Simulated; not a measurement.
# NBiCa3, r2SCAN: a self-consistent calculation at fixed positions

Program: an electronic-structure code (development build), plane waves with its own PAW datasets. The cell is strained, with displaced atoms. It was generated, and needn't be a real material.

## Input

Lengths are in Å, energies in eV and positions fractional. Keys for the starting density, mixing and convergence are left out.

```yaml
crystal:
  lattice:
    - [4.794511, -0.025295, -0.071913]
    - [-0.025295, 4.909584, 0.172996]
    - [-0.071913, 0.172996, 4.88578]
  atoms:
    - { symbol: "N", position: [0.579596, 0.450381, 0.500809] }
    - { symbol: Bi, position: [0.031524, 0.003408, 0.962817] }
    - { symbol: Ca, position: [0.00487, 0.515784, 0.462859] }
    - { symbol: Ca, position: [0.51353, 0.927888, 0.543924] }
    - { symbol: Ca, position: [0.511023, 0.447049, 0.010026] }
kpoints:
  mp_grid: { grid: [4, 4, 4], shift: [0.5, 0.0, 0.0] }
magnetization:
  spin_polarized: false
scf:
  occupations: { method: fermi_dirac, width: 0.0653 }
  lower_state_search: "off"
hamiltonian:
  pseudopotentials: { kind: paw }
  xc: r2scan
basis:
  ecutwfc: 500
```

## Result

- Free energy: -18265.9605 eV per cell, -3653.1921 eV per atom (its zero depends on the PAW datasets)
- Energy extrapolated to zero smearing: -18265.9605 eV per cell
- Valence electrons: 50
- k-points at the start of the run: 32
- Spin: not polarised

Electrons near each atom are the smooth valence density's integral over a sphere (radii in Å: N 1.02, Bi 1.40, Ca 1.40). The spheres may overlap, only waves up to 11 Å⁻¹ are summed, and the values aren't ionic charges.

| Atom | Electrons |
|---|---|
| N 1 | 4.82 |
| Bi 2 | 13.07 |
| Ca 3 | 8.72 |
| Ca 4 | 8.53 |
| Ca 5 | 8.52 |

Long-wave Fourier components of the smooth valence density, as the integral over the cell of the density times exp(-iG·r), in electrons:

| h k l | d, Å | Re | Im |
|---|---|---|---|
| 0 1 0 | 4.900 | -0.73 | -0.07 |
| 0 0 1 | 4.875 | -0.50 | 2.55 |
| 1 0 0 | 4.793 | -0.26 | 0.88 |
| 0 1 1 | 3.584 | 7.19 | 1.30 |
| 1 0 -1 | 3.469 | 5.76 | -2.92 |
| 1 -1 0 | 3.442 | 5.95 | -4.22 |
| 1 1 0 | 3.411 | 6.82 | -2.54 |
| 1 0 1 | 3.369 | 6.05 | -4.19 |
| 0 1 -1 | 3.341 | 7.96 | -9.42 |
| 1 -1 -1 | 2.910 | 20.5 | -4.68 |
| 1 1 1 | 2.833 | 20.0 | 2.85 |
| 1 1 -1 | 2.759 | 17.2 | 0.47 |
| 1 -1 1 | 2.723 | 17.9 | -1.76 |
| 0 2 0 | 2.450 | 19.5 | 6.97 |

This state isn't known to be the ground state.
